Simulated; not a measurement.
# Ag2, r2SCAN: a self-consistent calculation at fixed positions

Program: an electronic-structure code (development build), plane waves with its own PAW datasets. The system is an isolated atom, molecule or cluster in a periodic box.

## Input

Lengths are in Å, energies in eV and positions fractional. Keys for the starting density, mixing and convergence are left out.

```yaml
crystal:
  lattice:
    - [12.271238, 0.0, 0.0]
    - [0.0, 8.697958, 0.0]
    - [0.0, 0.0, 10.995774]
  atoms:
    - { symbol: Ag, position: [0.887089, 0.026198, 0.048223] }
    - { symbol: Ag, position: [0.695922, 0.058156, 0.815394] }
kpoints:
  mp_grid: { grid: [1, 1, 1], shift: [0.0, 0.0, 0.0] }
magnetization:
  spin_polarized: false
scf:
  occupations: { method: fermi_dirac }
  lower_state_search: "off"
hamiltonian:
  pseudopotentials: { kind: paw }
  xc: r2scan
basis:
  ecutwfc: 500
```

## Result

- Free energy: -15202.8607 eV per cell, -7601.4304 eV per atom (its zero depends on the PAW datasets)
- Energy extrapolated to zero smearing: -15202.8586 eV per cell
- Valence electrons: 38
- k-points at the start of the run: 1
- Spin: not polarised

Electrons near each atom are the smooth valence density's integral over a sphere (radii in Å: Ag 1.40). The spheres may overlap, only waves up to 11 Å⁻¹ are summed, and the values aren't ionic charges.

| Atom | Electrons |
|---|---|
| Ag 1 | 17.79 |
| Ag 2 | 17.79 |

Long-wave Fourier components of the smooth valence density, as its integral over the cell times exp(-iG·r), in electrons:

| h k l | d, Å | Re | Im |
|---|---|---|---|
| 1 0 0 | 12.271 | 7.88 | 29.5 |
| 0 0 1 | 10.996 | 24.9 | 11.4 |
| 0 1 0 | 8.698 | 34.5 | -9.36 |
| 1 0 1 | 8.189 | -1.46 | 8.60 |
| 1 0 -1 | 8.189 | 22.5 | 27.3 |
| 1 1 0 | 7.096 | 15.4 | 26.6 |
| 1 -1 0 | 7.096 | -0.11 | 26.8 |
| 0 1 1 | 6.822 | 27.7 | 4.58 |
| 0 1 -1 | 6.822 | 18.1 | -15.0 |
| 2 0 0 | 6.136 | -10.8 | 6.22 |
| 1 1 1 | 5.962 | 1.11 | 11.4 |
| 1 1 -1 | 5.962 | 26.9 | 19.1 |
| 1 -1 1 | 5.962 | -2.05 | 4.45 |
| 1 -1 -1 | 5.962 | 13.9 | 30.8 |

This state isn't known to be the ground state.
